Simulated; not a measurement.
# Co3Se2Sn2, PBE with spin-orbit coupling: a self-consistent calculation at fixed positions

Program: an electronic-structure code (development build), plane waves with its own PAW datasets. The cell is a known structure type with other elements put in, then strained and with its atoms displaced. It was generated, and needn't be a real material.

## Input

Lengths are in Å, energies in eV and positions fractional. Keys for the starting density, mixing and convergence are left out.

```yaml
crystal:
  lattice:
    - [2.779634, 4.798664, -0.036667]
    - [-2.699624, 4.75247, -0.2504]
    - [0.147902, -3.319079, 4.576086]
  atoms:
    - { symbol: Co, position: [0.982992, 0.99684, 0.516219], spin: 3, spin_axis: [0.50122, 0.86529, -0.00661] }
    - { symbol: Co, position: [0.502304, 0.018986, 0.508447], spin: 3, spin_axis: [0.50122, 0.86529, -0.00661] }
    - { symbol: Co, position: [0.982708, 0.494619, 0.516496], spin: 3, spin_axis: [0.50122, 0.86529, -0.00661] }
    - { symbol: Se, position: [0.264427, 0.285581, 0.873197] }
    - { symbol: Se, position: [0.735622, 0.696206, 0.134782] }
    - { symbol: Sn, position: [0.509443, 0.452474, 0.459283] }
    - { symbol: Sn, position: [0.999105, 0.978241, 0.956211] }
kpoints:
  mp_grid: { grid: [4, 4, 4], shift: [0.0, 0.0, 0.0] }
magnetization:
  noncollinear: true
  spin_orbit: true
scf:
  occupations: { method: cold, width: 0.0169 }
hamiltonian:
  pseudopotentials: { kind: paw_fr }
  xc: pbe
basis:
  ecutwfc: 420
```

## Result

- Free energy: -38370.6806 eV per cell, -5481.5258 eV per atom (its zero depends on the PAW datasets)
- Energy extrapolated to zero smearing: -38370.6806 eV per cell
- Valence electrons: 111
- k-points at the start of the run: 64
- Spin: spinor wavefunctions
- Total spin moment of the cell: about (0.1, -0.3, -1.0) μB

Electrons near each atom are the smooth valence density's integral over a sphere (radii in Å: Co 1.39, Se 1.40, Sn 1.40). The spheres may overlap, only waves up to 11 Å⁻¹ are summed, and the values aren't ionic charges. The spin moments are the program's own, under a smooth weight round each atom that overlaps its neighbours', so an atom can show some of a neighbour's spin and they needn't add up to the total.

| Atom | Electrons | Spin moment (x, y, z), μB |
|---|---|---|
| Co 1 | 17.29 | 0.01, -0.08, -0.22 |
| Co 2 | 16.84 | 0.02, -0.14, -0.39 |
| Co 3 | 16.91 | 0.02, -0.14, -0.39 |
| Se 4 | 15.37 | 0.00, -0.01, -0.01 |
| Se 5 | 15.32 | 0.00, 0.00, -0.01 |
| Sn 6 | 12.35 | 0.00, 0.00, 0.01 |
| Sn 7 | 12.32 | 0.00, 0.01, 0.01 |

Long-wave Fourier components of the smooth valence density, as its integral over the cell times exp(-iG·r), in electrons:

| h k l | d, Å | Re | Im |
|---|---|---|---|
| 1 1 -1 | 4.582 | 4.85 | -3.02 |
| 1 0 0 | 4.561 | 12.2 | 4.13 |
| 0 0 1 | 4.464 | -26.1 | 3.58 |
| 0 1 0 | 4.306 | 7.61 | -3.98 |
| 0 1 -1 | 4.038 | -16.9 | -1.63 |
| 1 0 -1 | 3.825 | -14.4 | -11.4 |
| 1 1 0 | 3.776 | -17.7 | 4.01 |
| 1 1 -2 | 2.822 | 11.2 | -4.03 |
| 1 0 1 | 2.793 | 16.4 | 2.28 |
| 2 1 -1 | 2.773 | 22.5 | 1.45 |
| 1 -1 0 | 2.733 | 22.4 | -5.87 |
| 1 2 -1 | 2.724 | 23.2 | -3.78 |
| 0 1 1 | 2.609 | 11.2 | 9.11 |
| 0 1 -2 | 2.432 | -6.79 | -3.49 |

This state isn't known to be the ground state.
